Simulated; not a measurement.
# Hg2ClBrS2, PBE: a self-consistent calculation at fixed positions

Program: an electronic-structure code (development build), plane waves with its own PAW datasets. The cell is a crystal's, with a point defect. It was generated, and needn't be a real material.

## Input

Lengths are in Å, energies in eV and positions fractional. Keys for the starting density, mixing and convergence are left out.

```yaml
crystal:
  lattice:
    - [6.260879, -0.060629, -0.07582]
    - [-0.041555, 4.301815, 0.024766]
    - [-0.309498, 0.052532, 8.713781]
  atoms:
    - { symbol: Hg, position: [0.062759, 0.258891, 0.194709] }
    - { symbol: Hg, position: [0.937527, 0.76786, 0.791374] }
    - { symbol: Cl, position: [0.747112, 0.265502, 0.02105] }
    - { symbol: Br, position: [0.269638, 0.749686, 0.976936] }
    - { symbol: S, position: [0.35654, 0.213713, 0.375737] }
    - { symbol: S, position: [0.642027, 0.720798, 0.642071] }
kpoints:
  mp_grid: { grid: [3, 4, 2], shift: [0.0, 0.0, 0.5] }
magnetization:
  spin_polarized: false
scf:
  occupations: { method: fermi_dirac }
  lower_state_search: "off"
hamiltonian:
  pseudopotentials: { kind: paw }
  xc: pbe
basis:
  ecutwfc: 420
```

## Result

- Free energy: -33292.4288 eV per cell, -5548.7381 eV per atom (its zero depends on the PAW datasets)
- Energy extrapolated to zero smearing: -33292.2927 eV per cell
- Valence electrons: 66
- k-points at the start of the run: 12
- Spin: not polarised

Electrons near each atom are the smooth valence density's integral over a sphere (radii in Å: Hg 1.40, Cl 1.28, Br 1.40, S 1.32). The spheres may overlap, only waves up to 11 Å⁻¹ are summed, and the values aren't ionic charges.

| Atom | Electrons |
|---|---|
| Hg 1 | 18.53 |
| Hg 2 | 18.62 |
| Cl 3 | 6.15 |
| Br 4 | 5.99 |
| S 5 | 4.97 |
| S 6 | 5.11 |

Long-wave Fourier components of the smooth valence density, as its integral over the cell times exp(-iG·r), in electrons:

| h k l | d, Å | Re | Im |
|---|---|---|---|
| 0 0 1 | 8.709 | 16.5 | 0.94 |
| 1 0 0 | 6.253 | 25.4 | 0.30 |
| 1 0 -1 | 5.198 | 28.3 | 0.10 |
| 1 0 1 | 4.969 | -3.69 | 0.32 |
| 0 0 2 | 4.354 | -17.1 | -2.16 |
| 0 1 0 | 4.301 | 0.55 | -0.53 |
| 0 1 1 | 3.874 | -34.9 | -0.18 |
| 0 1 -1 | 3.839 | 33.8 | -2.86 |
| 1 0 -2 | 3.656 | -22.8 | 1.52 |
| 1 -1 0 | 3.575 | 8.53 | -0.09 |
| 1 1 0 | 3.513 | -7.18 | -0.99 |
| 1 0 2 | 3.497 | -19.9 | -2.41 |
| 1 -1 -1 | 3.351 | -27.6 | -0.84 |
| 1 1 -1 | 3.278 | 28.3 | -3.17 |

This state isn't known to be the ground state.
